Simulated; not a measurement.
# OC2H4, r2SCAN: a self-consistent calculation at fixed positions

Program: an electronic-structure code (development build), plane waves with its own PAW datasets. The system is an isolated atom, molecule or cluster in a periodic box.

## Input

Lengths are in Å, energies in eV and positions fractional. Keys for the starting density, mixing and convergence are left out.

```yaml
crystal:
  lattice:
    - [11.211641, 0.0, 0.0]
    - [0.0, 10.815606, 0.0]
    - [0.0, 0.0, 11.712986]
  atoms:
    - { symbol: O, position: [0.609590865, 0.527163868, 0.43520368] }
    - { symbol: C, position: [0.545815826, 0.474138967, 0.524411664] }
    - { symbol: C, position: [0.443227087, 0.520178521, 0.558212666] }
    - { symbol: H, position: [0.607880971, 0.463555695, 0.373698637] }
    - { symbol: H, position: [0.583084719, 0.404704729, 0.575749687] }
    - { symbol: H, position: [0.408801515, 0.595295271, 0.50624973] }
    - { symbol: H, position: [0.390409135, 0.47949893, 0.626301363] }
kpoints:
  mp_grid: { grid: [1, 1, 1], shift: [0.0, 0.0, 0.0] }
magnetization:
  spin_polarized: false
scf:
  occupations: { method: fixed }
  lower_state_search: "off"
hamiltonian:
  pseudopotentials: { kind: paw }
  xc: r2scan
basis:
  ecutwfc: 500
```

## Result

- Free energy: -1134.3845 eV per cell, -162.0549 eV per atom (its zero depends on the PAW datasets)
- Valence electrons: 18
- k-points at the start of the run: 1
- Spin: not polarised

Electrons near each atom are the smooth valence density's integral over a sphere (radii in Å: O 0.95, C 1.06, H 0.66). The spheres may overlap, only waves up to 11 Å⁻¹ are summed, and the values aren't ionic charges.

| Atom | Electrons |
|---|---|
| O 1 | 5.97 |
| C 2 | 4.90 |
| C 3 | 4.65 |
| H 4 | 0.98 |
| H 5 | 0.93 |
| H 6 | 0.87 |
| H 7 | 0.87 |

Long-wave Fourier components of the smooth valence density, as its integral over the cell times exp(-iG·r), in electrons:

| h k l | d, Å | Re | Im |
|---|---|---|---|
| 0 0 1 | 11.713 | -16.0 | 0.16 |
| 1 0 0 | 11.212 | -14.9 | 3.44 |
| 0 1 0 | 10.816 | -16.8 | 0.69 |
| 1 0 1 | 8.099 | 15.7 | -3.59 |
| 1 0 -1 | 8.099 | 11.0 | -2.63 |
| 0 1 1 | 7.946 | 15.5 | -0.73 |
| 0 1 -1 | 7.946 | 14.5 | -0.60 |
| 1 1 0 | 7.784 | 14.1 | -3.75 |
| 1 -1 0 | 7.784 | 13.8 | -2.82 |
| 1 1 1 | 6.483 | -15.3 | 4.18 |
| 1 1 -1 | 6.483 | -10.0 | 2.68 |
| 1 -1 1 | 6.483 | -14.2 | 2.55 |
| 1 -1 -1 | 6.483 | -10.4 | 2.50 |
| 0 0 2 | 5.856 | 11.2 | -0.14 |

This state isn't known to be the ground state.
